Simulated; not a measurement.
# CuMnS2, a composed functional: a self-consistent calculation at fixed positions

Program: an electronic-structure code (development build), plane waves with its own PAW datasets. The cell is a known structure type with other elements put in, then strained and with its atoms displaced. It was generated, and needn't be a real material.

## Input

Lengths are in Å, energies in eV and positions fractional. Keys for the starting density, mixing and convergence are left out.

```yaml
crystal:
  lattice:
    - [-0.017926, 3.395568, -0.031904]
    - [3.291008, -1.714971, 0.029113]
    - [1.737551, 0.053899, -6.787315]
  atoms:
    - { symbol: Cu, position: [0.539966, 0.007034, 0.501552] }
    - { symbol: Mn, position: [0.032942, 0.048119, 0.014667] }
    - { symbol: S, position: [0.449415, 0.875885, 0.853206] }
    - { symbol: S, position: [0.618847, 0.236661, 0.132001] }
kpoints:
  mp_grid: { grid: [4, 3, 2], shift: [0, 0, 0] }
magnetization:
  spin_polarized: false
scf:
  occupations: { method: fermi_dirac }
hamiltonian:
  pseudopotentials: { kind: paw }
  xc: { preset: r2scan0, exx: 0.19 }
basis:
  ecutwfc: 500
```

## Result

The hybrid ran on the mesh above. Its free energy and density were then corrected to a 6×6×3 mesh, by adding the change that an r2SCAN run showed between the two meshes.

- Free energy: -12341.0483 eV per cell, -3085.2621 eV per atom (its zero depends on the PAW datasets)
- Valence electrons: 46
- k-points at the start of the run: 14
- Spin: not polarised

Electrons near each atom are the smooth valence density's integral over a sphere (radii in Å: Cu 1.40, Mn 1.40, S 1.32). The spheres may overlap, only waves up to 11 Å⁻¹ are summed, and the values aren't ionic charges.

| Atom | Electrons |
|---|---|
| Cu 1 | 18.13 |
| Mn 2 | 15.51 |
| S 3 | 5.59 |
| S 4 | 5.82 |

Long-wave Fourier components of the smooth valence density, as its integral over the cell times exp(-iG·r), in electrons:

| h k l | d, Å | Re | Im |
|---|---|---|---|
| 0 0 1 | 6.793 | 2.42 | -0.75 |
| 0 0 2 | 3.397 | 25.1 | -2.49 |
| 0 1 1 | 3.198 | -7.38 | -2.58 |
| 0 1 0 | 3.183 | 27.5 | -4.72 |
| 1 -1 0 | 3.014 | -8.29 | 3.42 |
| 1 0 0 | 2.977 | -8.36 | 2.44 |
| 1 0 1 | 2.868 | 22.7 | -6.55 |
| 1 -1 -1 | 2.862 | 23.5 | -0.96 |
| 0 1 2 | 2.671 | 18.4 | -4.35 |
| 1 -1 1 | 2.659 | 19.2 | -3.66 |
| 0 1 -1 | 2.644 | -0.73 | -3.09 |
| 1 0 -1 | 2.605 | 19.1 | -3.40 |
| 1 0 2 | 2.400 | -2.43 | -0.08 |
| 1 -1 -2 | 2.374 | -2.11 | 4.92 |

This state isn't known to be the ground state.
